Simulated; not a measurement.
# Os3Ti, a composed functional: a self-consistent calculation at fixed positions

Program: an electronic-structure code (development build), plane waves with its own PAW datasets. The cell is a known structure type with other elements put in, at an estimated volume. It was generated, and needn't be a real material.

## Input

Lengths are in Å, energies in eV and positions fractional. Keys for the starting density, mixing and convergence are left out.

```yaml
crystal:
  lattice:
    - [3.796544, 0.0, 0.0]
    - [0.0, 3.796544, 0.0]
    - [0.0, 0.0, 3.796544]
  atoms:
    - { symbol: Os, position: [0.0, 0.5, 0.5] }
    - { symbol: Os, position: [0.5, 0.0, 0.5] }
    - { symbol: Os, position: [0.5, 0.5, 0.0] }
    - { symbol: Ti, position: [0.0, 0.0, 0.0] }
kpoints:
  mp_grid: { grid: [3, 3, 3], shift: [0, 0, 0] }
magnetization:
  spin_polarized: false
scf:
  occupations: { method: fermi_dirac }
hamiltonian:
  pseudopotentials: { kind: paw }
  xc: { exchange: pbe, correlation: pbe, exx: { coeff: 0.339 } }
basis:
  ecutwfc: 420
```

## Result

The hybrid ran on the mesh above. Its free energy and density were then corrected to a 5×5×5 mesh, by adding the change that a PBE run showed between the two meshes.

- Free energy: -36647.7262 eV per cell, -9161.9315 eV per atom (its zero depends on the PAW datasets)
- Valence electrons: 60
- k-points at the start of the run: 4
- Spin: not polarised

Electrons near each atom are the smooth valence density's integral over a sphere (radii in Å: Os 1.40, Ti 1.40). The spheres may overlap, only waves up to 11 Å⁻¹ are summed, and the values aren't ionic charges.

| Atom | Electrons |
|---|---|
| Os 1 | 15.26 |
| Os 2 | 15.26 |
| Os 3 | 15.26 |
| Ti 4 | 11.46 |

Long-wave Fourier components of the smooth valence density, as its integral over the cell times exp(-iG·r), in electrons:

| h k l | d, Å | Re | Im |
|---|---|---|---|
| 0 0 1 | 3.796 | -2.48 | 0.00 |
| 0 1 0 | 3.796 | -2.48 | 0.00 |
| 1 0 0 | 3.796 | -2.48 | 0.00 |
| 0 1 1 | 2.685 | -1.49 | 0.00 |
| 0 1 -1 | 2.685 | -1.49 | 0.00 |
| 1 0 1 | 2.685 | -1.49 | 0.00 |
| 1 0 -1 | 2.685 | -1.49 | 0.00 |
| 1 1 0 | 2.685 | -1.49 | 0.00 |
| 1 -1 0 | 2.685 | -1.49 | 0.00 |
| 1 1 1 | 2.192 | 23.1 | 0.00 |
| 1 1 -1 | 2.192 | 23.1 | 0.00 |
| 1 -1 1 | 2.192 | 23.1 | 0.00 |
| 1 -1 -1 | 2.192 | 23.1 | 0.00 |
| 0 0 2 | 1.898 | 18.0 | 0.00 |

This state isn't known to be the ground state.
